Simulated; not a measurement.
# Ti2F6Tl2, PBE +U: a self-consistent calculation at fixed positions

Program: an electronic-structure code (development build), plane waves with its own PAW datasets. The cell is a known structure type with other elements put in, at an estimated volume. It was generated, and needn't be a real material.

## Input

Lengths are in Å, energies in eV and positions fractional. Keys for the starting density, mixing and convergence are left out.

```yaml
crystal:
  lattice:
    - [4.42521494, 0.0, 0.0]
    - [0.0, 4.42521494, 0.0]
    - [0.0, 0.0, 8.85042988]
  symmetry: { detect: false, time_reversal: true }
  atoms:
    - { symbol: Ti, position: [0.0, 0.0, 0.0], spin: 2.0 }
    - { symbol: Ti, position: [0.0, 0.0, 0.5], spin: -2.0 }
    - { symbol: F, position: [0.5, 0.0, 0.0] }
    - { symbol: F, position: [0.5, 0.0, 0.5] }
    - { symbol: F, position: [0.0, 0.5, 0.0] }
    - { symbol: F, position: [0.0, 0.5, 0.5] }
    - { symbol: F, position: [0.0, 0.0, 0.25] }
    - { symbol: F, position: [0.0, 0.0, 0.75] }
    - { symbol: Tl, position: [0.5, 0.5, 0.25] }
    - { symbol: Tl, position: [0.5, 0.5, 0.75] }
kpoints:
  mp_grid: { grid: [4, 4, 2], shift: [0.0, 0.0, 0.0] }
magnetization:
  spin_polarized: true
scf:
  occupations: { method: fermi_dirac }
hamiltonian:
  pseudopotentials: { kind: paw }
  xc: pbe
  hubbard:
    projectors: all-electron-ortho-atomic
    sites: [{ species: Ti, l: d, u_eff: 4.48 }]
basis:
  ecutwfc: 420
```

## Result

- Free energy: -32742.0525 eV per cell, -3274.2052 eV per atom (its zero depends on the PAW datasets)
- Energy extrapolated to zero smearing: -32742.0521 eV per cell
- Valence electrons: 92
- k-points at the start of the run: 20
- Spin: collinear
- Total spin moment of the cell: about 0.0 μB

Electrons near each atom are the smooth valence density's integral over a sphere (radii in Å: Ti 1.40, F 0.96, Tl 1.40). The spheres may overlap, only waves up to 11 Å⁻¹ are summed, and the values aren't ionic charges. The spin moments are the program's own, from other spheres that don't overlap.

| Atom | Electrons | Spin moment, μB |
|---|---|---|
| Ti 1 | 10.69 | 1.46 |
| Ti 2 | 10.69 | -1.46 |
| F 3 | 6.70 | 0.01 |
| F 4 | 6.70 | -0.01 |
| F 5 | 6.70 | 0.01 |
| F 6 | 6.70 | -0.01 |
| F 7 | 6.70 | 0.00 |
| F 8 | 6.70 | 0.00 |
| Tl 9 | 11.08 | 0.00 |
| Tl 10 | 11.08 | 0.00 |

Long-wave Fourier components of the smooth valence density, as its integral over the cell times exp(-iG·r), in electrons:

| h k l | d, Å | Re | Im |
|---|---|---|---|
| 0 0 2 | 4.425 | 12.3 | 0.00 |
| 0 1 0 | 4.425 | 12.3 | 0.00 |
| 1 0 0 | 4.425 | 12.3 | 0.00 |
| 1 0 1 | 3.958 | -0.05 | 0.00 |
| 1 0 -1 | 3.958 | 0.05 | 0.00 |
| 0 1 2 | 3.129 | 18.1 | 0.00 |
| 0 1 -2 | 3.129 | 18.3 | 0.00 |
| 1 0 2 | 3.129 | 18.2 | 0.00 |
| 1 0 -2 | 3.129 | 18.2 | 0.00 |
| 1 1 0 | 3.129 | 18.2 | 0.00 |
| 1 -1 0 | 3.129 | 18.2 | 0.00 |
| 1 1 1 | 2.950 | 0.07 | 0.00 |
| 1 1 -1 | 2.950 | 0.11 | 0.00 |
| 1 -1 1 | 2.950 | -0.11 | 0.00 |

This state isn't known to be the ground state.
